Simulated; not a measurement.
# Cs2Au2Zr2, a composed functional: a self-consistent calculation at fixed positions

Program: an electronic-structure code (development build), plane waves with its own PAW datasets. The cell is a known structure type with other elements put in, at an estimated volume, with no exact symmetry. It was generated, and needn't be a real material.

## Input

Lengths are in Å, energies in eV and positions fractional. Keys for the starting density, mixing and convergence are left out.

```yaml
crystal:
  lattice:
    - [6.00635287, 0.02360358, -0.0549308]
    - [0.02024423, 5.14383605, -0.02562335]
    - [-0.06342967, -0.03449845, 6.9048899]
  atoms:
    - { symbol: Cs, position: [0.240687, 0.49199, 0.707739] }
    - { symbol: Cs, position: [0.741588, 0.508086, 0.293598] }
    - { symbol: Au, position: [0.994677, 0.006314, 0.998829] }
    - { symbol: Au, position: [0.503466, 0.986031, 0.998162] }
    - { symbol: Zr, position: [0.249601, 0.997398, 0.294617] }
    - { symbol: Zr, position: [0.759384, 0.008567, 0.709137] }
kpoints:
  mp_grid: { grid: [3, 4, 3], shift: [0.5, 0.0, 0.0] }
magnetization:
  spin_polarized: false
scf:
  occupations: { method: fermi_dirac }
  lower_state_search: "off"
hamiltonian:
  pseudopotentials: { kind: paw }
  xc: { exchange: slater, correlation: pbe }
basis:
  ecutwfc: 420
```

## Result

- Free energy: -44486.7435 eV per cell, -7414.4573 eV per atom (its zero depends on the PAW datasets)
- Energy extrapolated to zero smearing: -44486.5753 eV per cell
- Valence electrons: 80
- k-points at the start of the run: 19
- Spin: not polarised

Electrons near each atom are the smooth valence density's integral over a sphere (radii in Å: Cs 1.40, Au 1.40, Zr 1.40). The spheres may overlap, only waves up to 11 Å⁻¹ are summed, and the values aren't ionic charges.

| Atom | Electrons |
|---|---|
| Cs 1 | 6.65 |
| Cs 2 | 6.65 |
| Au 3 | 17.99 |
| Au 4 | 17.92 |
| Zr 5 | 9.98 |
| Zr 6 | 10.06 |

Long-wave Fourier components of the smooth valence density, as its integral over the cell times exp(-iG·r), in electrons:

| h k l | d, Å | Re | Im |
|---|---|---|---|
| 0 0 1 | 6.904 | 25.4 | 0.41 |
| 1 0 0 | 6.005 | 0.63 | 0.91 |
| 0 1 0 | 5.144 | 38.1 | 0.43 |
| 1 0 -1 | 4.573 | 5.70 | 0.03 |
| 1 0 1 | 4.491 | -5.95 | 1.93 |
| 0 1 -1 | 4.144 | 26.4 | 0.45 |
| 0 1 1 | 4.105 | 28.2 | 1.08 |
| 1 1 0 | 3.921 | 0.53 | -1.10 |
| 1 -1 0 | 3.892 | 0.40 | 2.61 |
| 0 0 2 | 3.452 | 7.96 | 0.83 |
| 1 1 -1 | 3.439 | 20.0 | -0.89 |
| 1 -1 -1 | 3.397 | 19.8 | 2.84 |
| 1 -1 1 | 3.384 | -19.8 | 2.21 |
| 1 1 1 | 3.382 | -19.8 | -0.56 |

This state isn't known to be the ground state.
